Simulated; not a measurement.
# Cd6Lu2, a composed functional: a self-consistent calculation at fixed positions

Program: an electronic-structure code (development build), plane waves with its own PAW datasets. The cell is strained, with displaced atoms. It was generated, and needn't be a real material.

## Input

Lengths are in Å, energies in eV and positions fractional. Keys for the starting density, mixing and convergence are left out.

```yaml
crystal:
  lattice:
    - [3.520878, 5.283564, 0.043371]
    - [3.52199, -5.284319, -0.013406]
    - [-0.020023, -0.025757, -4.787133]
  atoms:
    - { symbol: Cd, position: [0.308908, 0.131665, 0.740635] }
    - { symbol: Cd, position: [0.682635, 0.877779, 0.24744] }
    - { symbol: Cd, position: [0.125201, 0.305317, 0.256827] }
    - { symbol: Cd, position: [0.893101, 0.690823, 0.751626] }
    - { symbol: Lu, position: [0.376382, 0.627359, 0.762785] }
    - { symbol: Lu, position: [0.632039, 0.382599, 0.272394] }
    - { symbol: Cd, position: [0.846748, 0.191985, 0.732922] }
    - { symbol: Cd, position: [0.177831, 0.83979, 0.217454] }
kpoints:
  mp_grid: { grid: [3, 3, 4], shift: [0.0, 0.0, 0.5] }
magnetization:
  spin_polarized: false
scf:
  occupations: { method: cold, width: 0.049 }
  lower_state_search: "off"
hamiltonian:
  pseudopotentials: { kind: paw }
  xc: { exchange: { slater: 0.8, b88: 0.2 }, correlation: vwn5 }
basis:
  ecutwfc: 420
```

## Result

- Free energy: -78094.4014 eV per cell, -9761.8002 eV per atom (its zero depends on the PAW datasets)
- Energy extrapolated to zero smearing: -78094.4019 eV per cell
- Valence electrons: 170
- k-points at the start of the run: 18
- Spin: not polarised

Electrons near each atom are the smooth valence density's integral over a sphere (radii in Å: Cd 1.40, Lu 1.40). The spheres may overlap, only waves up to 11 Å⁻¹ are summed, and the values aren't ionic charges.

| Atom | Electrons |
|---|---|
| Cd 1 | 18.88 |
| Cd 2 | 18.85 |
| Cd 3 | 18.88 |
| Cd 4 | 18.87 |
| Lu 5 | 22.84 |
| Lu 6 | 22.85 |
| Cd 7 | 18.82 |
| Cd 8 | 18.83 |

Long-wave Fourier components of the smooth valence density, as its integral over the cell times exp(-iG·r), in electrons:

| h k l | d, Å | Re | Im |
|---|---|---|---|
| 0 1 0 | 5.861 | -3.72 | -1.47 |
| 1 0 0 | 5.860 | -0.12 | -2.45 |
| 1 -1 0 | 5.284 | 7.09 | -0.54 |
| 0 0 1 | 4.787 | -0.92 | 0.38 |
| 1 0 -1 | 3.731 | -8.24 | -8.85 |
| 0 1 -1 | 3.709 | 8.06 | 11.5 |
| 0 1 1 | 3.706 | -4.59 | 5.80 |
| 1 0 1 | 3.684 | 10.2 | -2.34 |
| 1 -1 -1 | 3.567 | 5.46 | 1.81 |
| 1 -1 1 | 3.529 | -7.93 | -0.71 |
| 1 1 0 | 3.521 | 12.4 | -6.07 |
| 1 -2 0 | 3.151 | -4.95 | 1.99 |
| 2 -1 0 | 3.150 | -5.64 | -4.46 |
| 0 2 0 | 2.931 | -35.0 | 2.63 |

This state isn't known to be the ground state.
